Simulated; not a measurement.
# AuZn, r2SCAN with spin-orbit coupling: a self-consistent calculation at fixed positions

Program: an electronic-structure code (development build), plane waves with its own PAW datasets. The cell is a known structure type with other elements put in, at an estimated volume. It was generated, and needn't be a real material.

## Input

Lengths are in Å, energies in eV and positions fractional. Keys for the starting density, mixing and convergence are left out.

```yaml
crystal:
  lattice:
    - [3.06442, 0.0, 0.0]
    - [0.0, 3.06442, 0.0]
    - [0.0, 0.0, 3.06442]
  atoms:
    - { symbol: Au, position: [0.0, 0.0, 0.0] }
    - { symbol: Zn, position: [0.5, 0.5, 0.5] }
kpoints:
  mp_grid: { grid: [6, 6, 6], shift: [0.5, 0.5, 0.5] }
magnetization:
  noncollinear: true
  spin_orbit: true
scf:
  occupations: { method: fermi_dirac, width: 0.0792 }
hamiltonian:
  pseudopotentials: { kind: paw_fr }
  xc: r2scan
basis:
  ecutwfc: 500
```

## Result

- Free energy: -16462.4012 eV per cell, -8231.2006 eV per atom (its zero depends on the PAW datasets)
- Energy extrapolated to zero smearing: -16462.3970 eV per cell
- Valence electrons: 31
- k-points at the start of the run: 10
- Spin: spinor wavefunctions, with every site's spin moment under 0.01 μB

Electrons near each atom are the smooth valence density's integral over a sphere (radii in Å: Au 1.40, Zn 1.40). The spheres may overlap, only waves up to 11 Å⁻¹ are summed, and the values aren't ionic charges.

| Atom | Electrons |
|---|---|
| Au 1 | 18.14 |
| Zn 2 | 11.49 |

Long-wave Fourier components of the smooth valence density, as its integral over the cell times exp(-iG·r), in electrons:

| h k l | d, Å | Re | Im |
|---|---|---|---|
| 0 0 1 | 3.064 | 3.41 | 0.00 |
| 0 1 0 | 3.064 | 3.41 | 0.00 |
| 1 0 0 | 3.064 | 3.41 | 0.00 |
| 0 1 1 | 2.167 | 14.8 | 0.00 |
| 0 1 -1 | 2.167 | 14.8 | 0.00 |
| 1 0 1 | 2.167 | 14.8 | 0.00 |
| 1 0 -1 | 2.167 | 14.8 | 0.00 |
| 1 1 0 | 2.167 | 14.8 | 0.00 |
| 1 -1 0 | 2.167 | 14.8 | 0.00 |
| 1 1 1 | 1.769 | -0.17 | 0.00 |
| 1 1 -1 | 1.769 | -0.17 | 0.00 |
| 1 -1 1 | 1.769 | -0.17 | 0.00 |
| 1 -1 -1 | 1.769 | -0.17 | 0.00 |
| 0 0 2 | 1.532 | 8.99 | 0.00 |

This state isn't known to be the ground state.
